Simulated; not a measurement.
# Os2Ni2O6, r2SCAN +U: a self-consistent calculation at fixed positions

Program: an electronic-structure code (development build), plane waves with its own PAW datasets. The cell is a known structure type with other elements put in, at an estimated volume. It was generated, and needn't be a real material.

## Input

Lengths are in Å, energies in eV and positions fractional. Keys for the starting density, mixing and convergence are left out.

```yaml
crystal:
  lattice:
    - [3.40584156, 0.0, 0.0]
    - [0.0, 6.81168313, 0.0]
    - [0.0, 0.0, 3.42133896]
  atoms:
    - { symbol: Os, position: [0.0, 0.0, 0.0], spin: 2.0 }
    - { symbol: Os, position: [0.0, 0.5, 0.0], spin: 2.0 }
    - { symbol: Ni, position: [0.5, 0.25, 0.482], spin: 2.0 }
    - { symbol: Ni, position: [0.5, 0.75, 0.482], spin: 2.0 }
    - { symbol: O, position: [0.5, 0.25, 0.016], spin: 0.0 }
    - { symbol: O, position: [0.5, 0.75, 0.016], spin: 0.0 }
    - { symbol: O, position: [0.5, 0.0, 0.515], spin: 0.0 }
    - { symbol: O, position: [0.5, 0.5, 0.515], spin: 0.0 }
    - { symbol: O, position: [0.0, 0.25, 0.515], spin: 0.0 }
    - { symbol: O, position: [0.0, 0.75, 0.515], spin: 0.0 }
kpoints:
  mp_grid: { grid: [5, 3, 5], shift: [0.5, 0.0, 0.0] }
magnetization:
  spin_polarized: true
scf:
  occupations: { method: fermi_dirac }
hamiltonian:
  pseudopotentials: { kind: paw }
  xc: r2scan
  hubbard:
    projectors: all-electron-ortho-atomic
    sites:
      - { species: Ni, l: d, u_eff: 3.22 }
      - { species: Os, l: d, u_eff: 2.43 }
total_charge: -2
basis:
  ecutwfc: 500
```

## Result

- Free energy: -37827.8405 eV per cell, -3782.7840 eV per atom (its zero depends on the PAW datasets)
- Energy extrapolated to zero smearing: -37827.8088 eV per cell
- Valence electrons: 106
- k-points at the start of the run: 38 (the crystal's symmetry wasn't imposed)
- Spin: collinear
- Total spin moment of the cell: about 2.4 μB

Electrons near each atom are the smooth valence density's integral over a sphere (radii in Å: Os 1.40, Ni 1.38, O 0.95). The spheres may overlap, only waves up to 11 Å⁻¹ are summed, and the values aren't ionic charges. The spin moments are the program's own, from other spheres that don't overlap.

| Atom | Electrons | Spin moment, μB |
|---|---|---|
| Os 1 | 14.69 | 2.67 |
| Os 2 | 14.69 | -2.63 |
| Ni 3 | 22.13 | 0.98 |
| Ni 4 | 22.13 | 0.98 |
| O 5 | 6.11 | 0.04 |
| O 6 | 6.11 | 0.04 |
| O 7 | 6.08 | 0.21 |
| O 8 | 6.08 | -0.15 |
| O 9 | 6.07 | 0.03 |
| O 10 | 6.07 | 0.03 |

Long-wave Fourier components of the smooth valence density, as its integral over the cell times exp(-iG·r), in electrons:

| h k l | d, Å | Re | Im |
|---|---|---|---|
| 0 0 1 | 3.421 | -17.4 | -2.36 |
| 0 2 0 | 3.406 | -17.8 | 0.00 |
| 1 0 0 | 3.406 | -17.6 | 0.00 |
| 0 1 1 | 3.057 | 0.05 | 0.00 |
| 0 1 -1 | 3.057 | 0.05 | 0.00 |
| 1 1 0 | 3.046 | -0.06 | 0.00 |
| 1 -1 0 | 3.046 | -0.06 | 0.00 |
| 0 2 1 | 2.414 | 30.3 | 3.50 |
| 0 2 -1 | 2.414 | 30.3 | -3.50 |
| 1 0 1 | 2.414 | 30.6 | 3.49 |
| 1 0 -1 | 2.414 | 30.6 | -3.49 |
| 1 2 0 | 2.408 | 30.4 | 0.00 |
| 1 -2 0 | 2.408 | 30.4 | 0.00 |
| 1 2 1 | 1.969 | 7.79 | -4.11 |

This state isn't known to be the ground state.
